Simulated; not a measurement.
# Ti2Tl2Dy2, revPBE +U: a self-consistent calculation at fixed positions

Program: an electronic-structure code (development build), plane waves with its own PAW datasets. The cell is a known structure type with other elements put in, at an estimated volume. It was generated, and needn't be a real material.

## Input

Lengths are in Å, energies in eV and positions fractional. Keys for the starting density, mixing and convergence are left out.

```yaml
crystal:
  lattice:
    - [4.26332221, 0.0, 0.0]
    - [0.0, 4.26332221, 0.0]
    - [0.0, 0.0, 8.03838201]
  atoms:
    - { symbol: Ti, position: [0.75, 0.25, 0.0] }
    - { symbol: Ti, position: [0.25, 0.75, 0.0] }
    - { symbol: Tl, position: [0.25, 0.25, 0.259] }
    - { symbol: Tl, position: [0.75, 0.75, 0.741] }
    - { symbol: Dy, position: [0.25, 0.25, 0.656] }
    - { symbol: Dy, position: [0.75, 0.75, 0.344] }
kpoints:
  mp_grid: { grid: [4, 4, 3], shift: [0.5, 0.5, 0.5] }
magnetization:
  spin_polarized: false
scf:
  occupations: { method: fermi_dirac }
hamiltonian:
  pseudopotentials: { kind: paw }
  xc: revpbe
  hubbard:
    projectors: all-electron-ortho-atomic
    sites:
      - { species: Dy, l: f, u_eff: 5.6 }
      - { species: Ti, l: d, u_eff: 3.71 }
basis:
  ecutwfc: 420
```

## Result

- Free energy: -49124.2534 eV per cell, -8187.3756 eV per atom (its zero depends on the PAW datasets)
- Energy extrapolated to zero smearing: -49124.1324 eV per cell
- Valence electrons: 90
- k-points at the start of the run: 24 (the crystal's symmetry wasn't imposed)
- Spin: not polarised

Electrons near each atom are the smooth valence density's integral over a sphere (radii in Å: Ti 1.40, Tl 1.40, Dy 1.40). The spheres may overlap, only waves up to 11 Å⁻¹ are summed, and the values aren't ionic charges.

| Atom | Electrons |
|---|---|
| Ti 1 | 10.64 |
| Ti 2 | 10.64 |
| Tl 3 | 11.60 |
| Tl 4 | 11.60 |
| Dy 5 | 17.99 |
| Dy 6 | 17.99 |

Eigenvalues of the Hubbard occupation matrices (for one spin):

- Ti 1 3d: 0.10 0.12 0.14 0.33 0.62
- Ti 2 3d: 0.10 0.12 0.14 0.33 0.62
- Dy 5 4f: 0.00 0.00 0.97 0.99 0.99 0.99 0.99
- Dy 6 4f: 0.00 0.00 0.97 0.99 0.99 0.99 0.99

Long-wave Fourier components of the smooth valence density, as its integral over the cell times exp(-iG·r), in electrons:

| h k l | d, Å | Re | Im |
|---|---|---|---|
| 0 0 1 | 8.038 | 0.16 | 0.00 |
| 0 0 2 | 4.019 | -11.8 | 0.00 |
| 0 1 1 | 3.766 | 7.18 | 0.00 |
| 0 1 -1 | 3.766 | -7.17 | 0.00 |
| 1 0 1 | 3.766 | 7.20 | 0.00 |
| 1 0 -1 | 3.766 | -7.19 | 0.00 |
| 1 1 0 | 3.015 | -25.0 | 0.00 |
| 1 -1 0 | 3.015 | 25.2 | 0.00 |
| 0 1 2 | 2.925 | -21.6 | 0.00 |
| 0 1 -2 | 2.925 | 21.6 | 0.00 |
| 1 0 2 | 2.925 | -21.6 | 0.00 |
| 1 0 -2 | 2.925 | 21.7 | 0.00 |
| 1 1 1 | 2.823 | 28.0 | 0.00 |
| 1 1 -1 | 2.823 | 28.1 | 0.00 |

A later search on this cell and these settings reached a state 1.7 meV per atom lower, so the state above isn't the ground state.
